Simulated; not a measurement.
# Cr2Sb4, PBE: a self-consistent calculation at fixed positions

Program: an electronic-structure code (development build), plane waves with its own PAW datasets. The cell matches entry 9012573 of the Crystallography Open Database, at 1.028 times its volume per atom.

## Input

Lengths are in Å, energies in eV and positions fractional. Keys for the starting density, mixing and convergence are left out.

```yaml
crystal:
  lattice:
    - [6.084233, 0.0, 0.0]
    - [0.0, 6.938499, 0.0]
    - [0.0, 0.0, 3.302293]
  atoms:
    - { symbol: Cr, position: [0.0, 0.0, 0.0] }
    - { symbol: Cr, position: [0.5, 0.5, 0.5] }
    - { symbol: Sb, position: [0.1764, 0.3638, 0.0] }
    - { symbol: Sb, position: [0.8236, 0.6362, 0.0] }
    - { symbol: Sb, position: [0.6764, 0.1362, 0.5] }
    - { symbol: Sb, position: [0.3236, 0.8638, 0.5] }
kpoints:
  mp_grid: { grid: [3, 3, 5], shift: [0.5, 0.5, 0.0] }
magnetization:
  spin_polarized: false
scf:
  occupations: { method: fermi_dirac }
  lower_state_search: "off"
hamiltonian:
  pseudopotentials: { kind: paw }
  xc: pbe
basis:
  ecutwfc: 420
```

## Result

- Free energy: -32691.7233 eV per cell, -5448.6205 eV per atom (its zero depends on the PAW datasets)
- Energy extrapolated to zero smearing: -32691.5592 eV per cell
- Valence electrons: 88
- k-points at the start of the run: 12
- Spin: not polarised

Electrons near each atom are the smooth valence density's integral over a sphere (radii in Å: Cr 1.40, Sb 1.40). The spheres may overlap, only waves up to 11 Å⁻¹ are summed, and the values aren't ionic charges.

| Atom | Electrons |
|---|---|
| Cr 1 | 13.24 |
| Cr 2 | 13.24 |
| Sb 3 | 13.13 |
| Sb 4 | 13.13 |
| Sb 5 | 13.13 |
| Sb 6 | 13.13 |

Long-wave Fourier components of the smooth valence density, as its integral over the cell times exp(-iG·r), in electrons:

| h k l | d, Å | Re | Im |
|---|---|---|---|
| 1 1 0 | 4.575 | 9.64 | 0.00 |
| 1 -1 0 | 4.575 | 9.64 | 0.00 |
| 0 2 0 | 3.469 | 14.9 | 0.00 |
| 2 0 0 | 3.042 | -2.79 | 0.00 |
| 1 2 0 | 3.014 | 31.5 | 0.00 |
| 1 -2 0 | 3.014 | -31.5 | 0.00 |
| 0 1 1 | 2.982 | -4.47 | 0.00 |
| 0 1 -1 | 2.982 | -4.47 | 0.00 |
| 1 0 1 | 2.902 | 33.7 | 0.00 |
| 1 0 -1 | 2.902 | 33.7 | 0.00 |
| 2 1 0 | 2.786 | -20.0 | 0.00 |
| 2 -1 0 | 2.786 | 20.0 | 0.00 |
| 1 1 1 | 2.678 | -21.6 | 0.00 |
| 1 1 -1 | 2.678 | -21.6 | 0.00 |

This state isn't known to be the ground state.
